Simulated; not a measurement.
# Ca2Pd6O8, r2SCAN: a self-consistent calculation at fixed positions

Program: an electronic-structure code (development build), plane waves with its own PAW datasets. The cell matches entry 1008075 of the Crystallography Open Database, at 1.007 times its volume per atom.

## Input

Lengths are in Å, energies in eV and positions fractional. Keys for the starting density, mixing and convergence are left out.

```yaml
crystal:
  lattice:
    - [5.76028842, 0.0, 0.0]
    - [0.0, 5.76028842, 0.0]
    - [0.0, 0.0, 5.76028842]
  atoms:
    - { symbol: Ca, position: [0.0, 0.0, 0.0] }
    - { symbol: Ca, position: [0.5, 0.5, 0.5] }
    - { symbol: Pd, position: [0.25, 0.0, 0.5] }
    - { symbol: Pd, position: [0.5, 0.75, 0.0] }
    - { symbol: Pd, position: [0.75, 0.0, 0.5] }
    - { symbol: Pd, position: [0.5, 0.25, 0.0] }
    - { symbol: Pd, position: [0.0, 0.5, 0.75] }
    - { symbol: Pd, position: [0.0, 0.5, 0.25] }
    - { symbol: O, position: [0.25, 0.25, 0.25] }
    - { symbol: O, position: [0.25, 0.75, 0.75] }
    - { symbol: O, position: [0.75, 0.75, 0.25] }
    - { symbol: O, position: [0.75, 0.25, 0.75] }
    - { symbol: O, position: [0.75, 0.75, 0.75] }
    - { symbol: O, position: [0.75, 0.25, 0.25] }
    - { symbol: O, position: [0.25, 0.25, 0.75] }
    - { symbol: O, position: [0.25, 0.75, 0.25] }
kpoints:
  mp_grid: { grid: [3, 3, 3], shift: [0.0, 0.0, 0.0] }
magnetization:
  spin_polarized: false
scf:
  occupations: { method: tetrahedron }
  lower_state_search: "off"
hamiltonian:
  pseudopotentials: { kind: paw }
  xc: r2scan
basis:
  ecutwfc: 500
```

## Result

- Free energy: -50107.3084 eV per cell, -3131.7068 eV per atom (its zero depends on the PAW datasets)
- Valence electrons: 176
- k-points at the start of the run: 4
- Spin: not polarised

Electrons near each atom are the smooth valence density's integral over a sphere (radii in Å: Ca 1.40, Pd 1.40, O 0.95). The spheres may overlap, only waves up to 11 Å⁻¹ are summed, and the values aren't ionic charges.

| Atom | Electrons |
|---|---|
| Ca 1 | 8.53 |
| Ca 2 | 8.53 |
| Pd 3 | 17.57 |
| Pd 4 | 17.57 |
| Pd 5 | 17.57 |
| Pd 6 | 17.57 |
| Pd 7 | 17.57 |
| Pd 8 | 17.57 |
| O 9 | 5.71 |
| O 10 | 5.71 |
| O 11 | 5.71 |
| O 12 | 5.71 |
| O 13 | 5.71 |
| O 14 | 5.71 |
| O 15 | 5.71 |
| O 16 | 5.71 |

Long-wave Fourier components of the smooth valence density, as its integral over the cell times exp(-iG·r), in electrons:

| h k l | d, Å | Re | Im |
|---|---|---|---|
| 0 1 1 | 4.073 | -14.0 | 0.00 |
| 0 1 -1 | 4.073 | -14.0 | 0.00 |
| 1 0 1 | 4.073 | -14.0 | 0.00 |
| 1 0 -1 | 4.073 | -14.0 | 0.00 |
| 1 1 0 | 4.073 | -14.0 | 0.00 |
| 1 -1 0 | 4.073 | -14.0 | 0.00 |
| 0 0 2 | 2.880 | -0.87 | 0.00 |
| 0 2 0 | 2.880 | -0.87 | 0.00 |
| 2 0 0 | 2.880 | -0.87 | 0.00 |
| 0 1 2 | 2.576 | 40.5 | 0.00 |
| 0 1 -2 | 2.576 | 40.5 | 0.00 |
| 0 2 1 | 2.576 | -40.5 | 0.00 |
| 0 2 -1 | 2.576 | -40.5 | 0.00 |
| 1 0 2 | 2.576 | -40.5 | 0.00 |

This state isn't known to be the ground state.
